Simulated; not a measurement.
# Pt4Er2, a composed functional: a self-consistent calculation at fixed positions

Program: an electronic-structure code (development build), plane waves with its own PAW datasets. The cell is a known structure type with other elements put in, then strained and with its atoms displaced. It was generated, and needn't be a real material.

## Input

Lengths are in Å, energies in eV and positions fractional. Keys for the starting density, mixing and convergence are left out.

```yaml
crystal:
  lattice:
    - [0.035986, 3.589475, 3.67401]
    - [3.665854, -0.073283, 3.783279]
    - [3.658321, 3.691212, -0.06575]
  atoms:
    - { symbol: Pt, position: [0.616862, 0.637944, 0.615572] }
    - { symbol: Pt, position: [0.129165, 0.621112, 0.625546] }
    - { symbol: Pt, position: [0.620597, 0.621706, 0.120863] }
    - { symbol: Pt, position: [0.622044, 0.126608, 0.632664] }
    - { symbol: Er, position: [0.0085, 0.990375, 0.000687] }
    - { symbol: Er, position: [0.261985, 0.248962, 0.251598] }
kpoints:
  mp_grid: { grid: [4, 4, 4], shift: [0.5, 0.0, 0.5] }
magnetization:
  spin_polarized: false
scf:
  occupations: { method: fermi_dirac }
  lower_state_search: "off"
hamiltonian:
  pseudopotentials: { kind: paw }
  xc: { exchange: { rpbe: 0.83, b88: 0.17 }, correlation: lda }
basis:
  ecutwfc: 420
```

## Result

- Free energy: -74894.9064 eV per cell, -12482.4844 eV per atom (its zero depends on the PAW datasets)
- Energy extrapolated to zero smearing: -74894.3478 eV per cell
- Valence electrons: 116
- k-points at the start of the run: 32
- Spin: not polarised

Electrons near each atom are the smooth valence density's integral over a sphere (radii in Å: Pt 1.40, Er 1.40). The spheres may overlap, only waves up to 11 Å⁻¹ are summed, and the values aren't ionic charges.

| Atom | Electrons |
|---|---|
| Pt 1 | 17.44 |
| Pt 2 | 17.47 |
| Pt 3 | 17.40 |
| Pt 4 | 17.39 |
| Er 5 | 20.22 |
| Er 6 | 20.22 |

Long-wave Fourier components of the smooth valence density, as its integral over the cell times exp(-iG·r), in electrons:

| h k l | d, Å | Re | Im |
|---|---|---|---|
| 0 1 0 | 4.335 | -1.83 | 3.50 |
| 0 0 1 | 4.324 | -2.17 | 2.28 |
| 1 1 1 | 4.225 | -0.73 | -2.13 |
| 1 0 0 | 4.170 | -4.64 | 0.01 |
| 1 1 0 | 3.758 | 0.19 | 1.28 |
| 1 0 1 | 3.674 | 0.75 | 0.52 |
| 0 1 1 | 3.644 | 0.10 | 0.96 |
| 0 1 -1 | 2.691 | 26.8 | -0.32 |
| 1 2 1 | 2.632 | 26.4 | 1.96 |
| 1 0 -1 | 2.600 | 26.2 | -0.77 |
| 1 1 2 | 2.598 | 26.2 | -3.88 |
| 1 -1 0 | 2.577 | 25.8 | -1.07 |
| 2 1 1 | 2.567 | 25.8 | -2.38 |
| 1 2 0 | 2.291 | 24.2 | 23.5 |

This state isn't known to be the ground state.
